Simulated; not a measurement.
# Au2Ag4, PBE: a self-consistent calculation at fixed positions

Program: an electronic-structure code (development build), plane waves with its own PAW datasets. The cell is a known structure type with other elements put in, then strained and with its atoms displaced. It was generated, and needn't be a real material.

## Input

Lengths are in Å, energies in eV and positions fractional. Keys for the starting density, mixing and convergence are left out.

```yaml
crystal:
  lattice:
    - [-0.001794, -0.013638, 5.183235]
    - [3.361217, -3.353938, 2.599295]
    - [3.379541, 3.370469, -2.601621]
  atoms:
    - { symbol: Au, position: [0.231495, 0.020592, 0.943345] }
    - { symbol: Au, position: [0.726029, 0.014762, 0.959521] }
    - { symbol: Ag, position: [0.627904, 0.530062, 0.814791] }
    - { symbol: Ag, position: [0.141708, 0.191445, 0.524401] }
    - { symbol: Ag, position: [0.301106, 0.530944, 0.171905] }
    - { symbol: Ag, position: [0.834949, 0.813301, 0.480583] }
kpoints:
  mp_grid: { grid: [5, 4, 4], shift: [0.0, 0.5, 0.5] }
magnetization:
  spin_polarized: false
scf:
  occupations: { method: fermi_dirac }
  lower_state_search: "off"
hamiltonian:
  pseudopotentials: { kind: paw }
  xc: pbe
basis:
  ecutwfc: 420
```

## Result

- Free energy: -56659.4751 eV per cell, -9443.2458 eV per atom (its zero depends on the PAW datasets)
- Energy extrapolated to zero smearing: -56659.4503 eV per cell
- Valence electrons: 114
- k-points at the start of the run: 40
- Spin: not polarised

Electrons near each atom are the smooth valence density's integral over a sphere (radii in Å: Au 1.40, Ag 1.40). The spheres may overlap, only waves up to 11 Å⁻¹ are summed, and the values aren't ionic charges.

| Atom | Electrons |
|---|---|
| Au 1 | 18.12 |
| Au 2 | 18.03 |
| Ag 3 | 18.02 |
| Ag 4 | 18.12 |
| Ag 5 | 17.94 |
| Ag 6 | 17.96 |

Long-wave Fourier components of the smooth valence density, as its integral over the cell times exp(-iG·r), in electrons:

| h k l | d, Å | Re | Im |
|---|---|---|---|
| 0 0 1 | 4.768 | 11.8 | 10.4 |
| 0 1 0 | 4.744 | 11.4 | 2.47 |
| 1 1 -1 | 4.112 | -5.91 | 1.83 |
| 1 0 -1 | 4.110 | -6.10 | 1.49 |
| 1 1 0 | 4.108 | -1.87 | -0.48 |
| 1 0 0 | 4.092 | 1.44 | -2.26 |
| 0 1 1 | 3.370 | 6.93 | 6.92 |
| 0 1 -1 | 3.355 | -1.74 | -7.61 |
| 1 0 -2 | 2.611 | 37.3 | 6.08 |
| 1 1 -2 | 2.608 | -31.4 | 2.10 |
| 1 1 1 | 2.605 | 37.4 | 2.34 |
| 1 2 0 | 2.602 | -34.7 | 1.01 |
| 1 2 -1 | 2.600 | 32.3 | -0.29 |
| 1 -1 -1 | 2.598 | -33.4 | -6.61 |

This state isn't known to be the ground state.
